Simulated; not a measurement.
# HgLa3, r2SCAN: a self-consistent calculation at fixed positions

Program: an electronic-structure code (development build), plane waves with its own PAW datasets. The cell is a known structure type with other elements put in, at an estimated volume. It was generated, and needn't be a real material.

## Input

Lengths are in Å, energies in eV and positions fractional. Keys for the starting density, mixing and convergence are left out.

```yaml
crystal:
  lattice:
    - [5.087272, 0.0, 0.0]
    - [0.0, 5.087272, 0.0]
    - [0.0, 0.0, 5.087272]
  atoms:
    - { symbol: Hg, position: [0.0, 0.0, 0.0] }
    - { symbol: La, position: [0.0, 0.5, 0.5] }
    - { symbol: La, position: [0.5, 0.0, 0.5] }
    - { symbol: La, position: [0.5, 0.5, 0.0] }
kpoints:
  mp_grid: { grid: [4, 4, 4], shift: [0.5, 0.5, 0.5] }
magnetization:
  spin_polarized: false
scf:
  occupations: { method: fermi_dirac, width: 0.1296 }
  lower_state_search: "off"
hamiltonian:
  pseudopotentials: { kind: paw }
  xc: r2scan
basis:
  ecutwfc: 500
```

## Result

- Free energy: -32622.9731 eV per cell, -8155.7433 eV per atom (its zero depends on the PAW datasets)
- Energy extrapolated to zero smearing: -32622.8449 eV per cell
- Valence electrons: 53
- k-points at the start of the run: 4
- Spin: not polarised

Electrons near each atom are the smooth valence density's integral over a sphere (radii in Å: Hg 1.40, La 1.40). The spheres may overlap, only waves up to 11 Å⁻¹ are summed, and the values aren't ionic charges.

| Atom | Electrons |
|---|---|
| Hg 1 | 18.61 |
| La 2 | 8.26 |
| La 3 | 8.26 |
| La 4 | 8.26 |

Long-wave Fourier components of the smooth valence density, as its integral over the cell times exp(-iG·r), in electrons:

| h k l | d, Å | Re | Im |
|---|---|---|---|
| 0 0 1 | 5.087 | 9.45 | 0.00 |
| 0 1 0 | 5.087 | 9.45 | 0.00 |
| 1 0 0 | 5.087 | 9.45 | 0.00 |
| 0 1 1 | 3.597 | 9.22 | 0.00 |
| 0 1 -1 | 3.597 | 9.22 | 0.00 |
| 1 0 1 | 3.597 | 9.22 | 0.00 |
| 1 0 -1 | 3.597 | 9.22 | 0.00 |
| 1 1 0 | 3.597 | 9.22 | 0.00 |
| 1 -1 0 | 3.597 | 9.22 | 0.00 |
| 1 1 1 | 2.937 | 23.6 | 0.00 |
| 1 1 -1 | 2.937 | 23.6 | 0.00 |
| 1 -1 1 | 2.937 | 23.6 | 0.00 |
| 1 -1 -1 | 2.937 | 23.6 | 0.00 |
| 0 0 2 | 2.544 | 19.1 | 0.00 |

This state isn't known to be the ground state.
